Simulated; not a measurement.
# Lu, PBE0: a self-consistent calculation at fixed positions

Program: an electronic-structure code (development build), plane waves with its own PAW datasets. The cell is a known structure type with other elements put in, at an estimated volume. It was generated, and needn't be a real material.

## Input

Lengths are in Å, energies in eV and positions fractional. Keys for the starting density, mixing and convergence are left out.

```yaml
crystal:
  lattice:
    - [-1.75441, 1.75441, 1.75441]
    - [1.75441, -1.75441, 1.75441]
    - [1.75441, 1.75441, -1.75441]
  atoms:
    - { symbol: Lu, position: [0.0, 0.0, 0.0] }
kpoints:
  mp_grid: { grid: [4, 4, 4], shift: [0, 0, 0] }
magnetization:
  spin_polarized: false
scf:
  occupations: { method: gaussian, width: 0.017 }
hamiltonian:
  pseudopotentials: { kind: paw }
  xc: pbe0
basis:
  ecutwfc: 420
```

## Result

The hybrid ran on the mesh above. Its free energy and density were then corrected to a 7×7×7 mesh, by adding the change that a PBE run showed between the two meshes.

- Free energy: -14729.1429 eV per cell, -14729.1429 eV per atom (its zero depends on the PAW datasets)
- Valence electrons: 25
- k-points at the start of the run: 8
- Spin: not polarised

Electrons near each atom are the smooth valence density's integral over a sphere (radii in Å: Lu 1.40). The spheres may overlap, only waves up to 11 Å⁻¹ are summed, and the values aren't ionic charges.

| Atom | Electrons |
|---|---|
| Lu 1 | 23.16 |

Long-wave Fourier components of the smooth valence density, as its integral over the cell times exp(-iG·r), in electrons:

| h k l | d, Å | Re | Im |
|---|---|---|---|
| 0 0 1 | 2.481 | 15.1 | 0.00 |
| 0 1 0 | 2.481 | 15.1 | 0.00 |
| 0 1 -1 | 2.481 | 15.1 | 0.00 |
| 1 0 0 | 2.481 | 15.1 | 0.00 |
| 1 0 -1 | 2.481 | 15.1 | 0.00 |
| 1 -1 0 | 2.481 | 15.1 | 0.00 |
| 1 1 -1 | 1.754 | 10.9 | 0.00 |
| 1 -1 1 | 1.754 | 10.9 | 0.00 |
| 1 -1 -1 | 1.754 | 10.9 | 0.00 |
| 0 1 1 | 1.433 | 7.88 | 0.00 |
| 0 1 -2 | 1.433 | 7.88 | 0.00 |
| 0 2 -1 | 1.433 | 7.88 | 0.00 |
| 1 0 1 | 1.433 | 7.88 | 0.00 |
| 1 0 -2 | 1.433 | 7.88 | 0.00 |

A later search on this cell and these settings reached a state 31 meV per atom lower, so the state above isn't the ground state.
